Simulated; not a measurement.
# In3, r2SCAN: a self-consistent calculation at fixed positions

Program: an electronic-structure code (development build), plane waves with its own PAW datasets. The cell is a crystal's, with a point defect. It was generated, and needn't be a real material.

## Input

Lengths are in Å, energies in eV and positions fractional. Keys for the starting density, mixing and convergence are left out.

```yaml
crystal:
  lattice:
    - [4.640873, -0.020076, 0.035491]
    - [-0.020076, 4.63946, -0.085469]
    - [0.035491, -0.085469, 4.733121]
  atoms:
    - { symbol: In, position: [0.011552, 0.459589, 0.491947] }
    - { symbol: In, position: [0.51611, 0.015515, 0.515355] }
    - { symbol: In, position: [0.517039, 0.465977, 0.979728] }
kpoints:
  mp_grid: { grid: [4, 4, 4], shift: [0.5, 0.5, 0.5] }
magnetization:
  spin_polarized: false
scf:
  occupations: { method: cold, width: 0.0258 }
  lower_state_search: "off"
hamiltonian:
  pseudopotentials: { kind: paw }
  xc: r2scan
basis:
  ecutwfc: 500
```

## Result

- Free energy: -16835.1202 eV per cell, -5611.7067 eV per atom (its zero depends on the PAW datasets)
- Energy extrapolated to zero smearing: -16835.1202 eV per cell
- Valence electrons: 39
- k-points at the start of the run: 32
- Spin: not polarised

Electrons near each atom are the smooth valence density's integral over a sphere (radii in Å: In 1.40). The spheres may overlap, only waves up to 11 Å⁻¹ are summed, and the values aren't ionic charges.

| Atom | Electrons |
|---|---|
| In 1 | 11.32 |
| In 2 | 11.33 |
| In 3 | 11.32 |

Long-wave Fourier components of the smooth valence density, as its integral over the cell times exp(-iG·r), in electrons:

| h k l | d, Å | Re | Im |
|---|---|---|---|
| 0 0 1 | 4.730 | -10.1 | 1.74 |
| 1 0 0 | 4.640 | -9.94 | 1.36 |
| 0 1 0 | 4.637 | -9.53 | -5.63 |
| 0 1 -1 | 3.373 | -8.37 | 0.99 |
| 1 0 1 | 3.338 | -8.32 | -1.61 |
| 1 -1 0 | 3.294 | -8.07 | 0.04 |
| 1 0 -1 | 3.288 | -7.79 | 2.84 |
| 1 1 0 | 3.267 | -7.78 | 1.02 |
| 0 1 1 | 3.253 | -7.76 | 1.29 |
| 1 -1 1 | 2.750 | 20.4 | -3.93 |
| 1 1 -1 | 2.707 | 20.4 | 0.07 |
| 1 1 1 | 2.669 | 19.6 | 1.16 |
| 1 -1 -1 | 2.658 | 19.0 | -4.76 |
| 0 0 2 | 2.365 | 17.4 | 0.94 |

This state isn't known to be the ground state.
